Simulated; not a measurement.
# Ru4Al2Nb2, PBE: a self-consistent calculation at fixed positions

Program: an electronic-structure code (development build), plane waves with its own PAW datasets. The cell is strained, with displaced atoms. It was generated, and needn't be a real material.

## Input

Lengths are in Å, energies in eV and positions fractional. Keys for the starting density, mixing and convergence are left out.

```yaml
crystal:
  lattice:
    - [-3.098774, 0.074218, 3.236996]
    - [3.067707, -0.024649, 3.205929]
    - [-0.098867, 6.336882, 0.049568]
  atoms:
    - { symbol: Ru, position: [0.013164, 0.505268, 0.242947] }
    - { symbol: Ru, position: [0.500884, 0.990433, 0.753427] }
    - { symbol: Ru, position: [0.008167, 0.503009, 0.746689] }
    - { symbol: Ru, position: [0.494077, 0.011645, 0.256285] }
    - { symbol: Al, position: [0.008206, 0.006254, 0.013077] }
    - { symbol: Al, position: [0.488057, 0.508177, 0.492832] }
    - { symbol: Nb, position: [0.008268, 0.959438, 0.504171] }
    - { symbol: Nb, position: [0.482412, 0.500106, 0.991272] }
kpoints:
  mp_grid: { grid: [4, 4, 3], shift: [0.5, 0.0, 0.0] }
magnetization:
  spin_polarized: false
scf:
  occupations: { method: fermi_dirac }
  lower_state_search: "off"
hamiltonian:
  pseudopotentials: { kind: paw }
  xc: pbe
basis:
  ecutwfc: 420
```

## Result

- Free energy: -33698.7092 eV per cell, -4212.3386 eV per atom (its zero depends on the PAW datasets)
- Energy extrapolated to zero smearing: -33698.6941 eV per cell
- Valence electrons: 96
- k-points at the start of the run: 24
- Spin: not polarised

Electrons near each atom are the smooth valence density's integral over a sphere (radii in Å: Ru 1.40, Al 1.40, Nb 1.40). The spheres may overlap, only waves up to 11 Å⁻¹ are summed, and the values aren't ionic charges.

| Atom | Electrons |
|---|---|
| Ru 1 | 15.25 |
| Ru 2 | 15.21 |
| Ru 3 | 15.24 |
| Ru 4 | 15.21 |
| Al 5 | 2.32 |
| Al 6 | 2.34 |
| Nb 7 | 11.44 |
| Nb 8 | 11.41 |

Long-wave Fourier components of the smooth valence density, as the integral over the cell of the density times exp(-iG·r), in electrons:

| h k l | d, Å | Re | Im |
|---|---|---|---|
| 0 0 1 | 6.334 | 0.06 | 0.63 |
| 1 0 0 | 4.475 | -0.01 | -3.84 |
| 0 1 0 | 4.433 | -0.34 | 2.90 |
| 1 0 1 | 3.714 | -14.7 | -0.73 |
| 0 1 -1 | 3.653 | -13.1 | -1.83 |
| 0 1 1 | 3.611 | -15.8 | -2.36 |
| 1 0 -1 | 3.599 | -12.9 | -0.21 |
| 1 1 0 | 3.221 | -25.3 | 3.99 |
| 0 0 2 | 3.167 | -25.0 | 0.27 |
| 1 -1 0 | 3.082 | -24.8 | -0.90 |
| 1 1 1 | 2.889 | 1.23 | -0.23 |
| 1 1 -1 | 2.854 | -1.15 | -1.04 |
| 1 -1 1 | 2.806 | -1.23 | 2.99 |
| 1 -1 -1 | 2.738 | 1.59 | 2.15 |

This state isn't known to be the ground state.
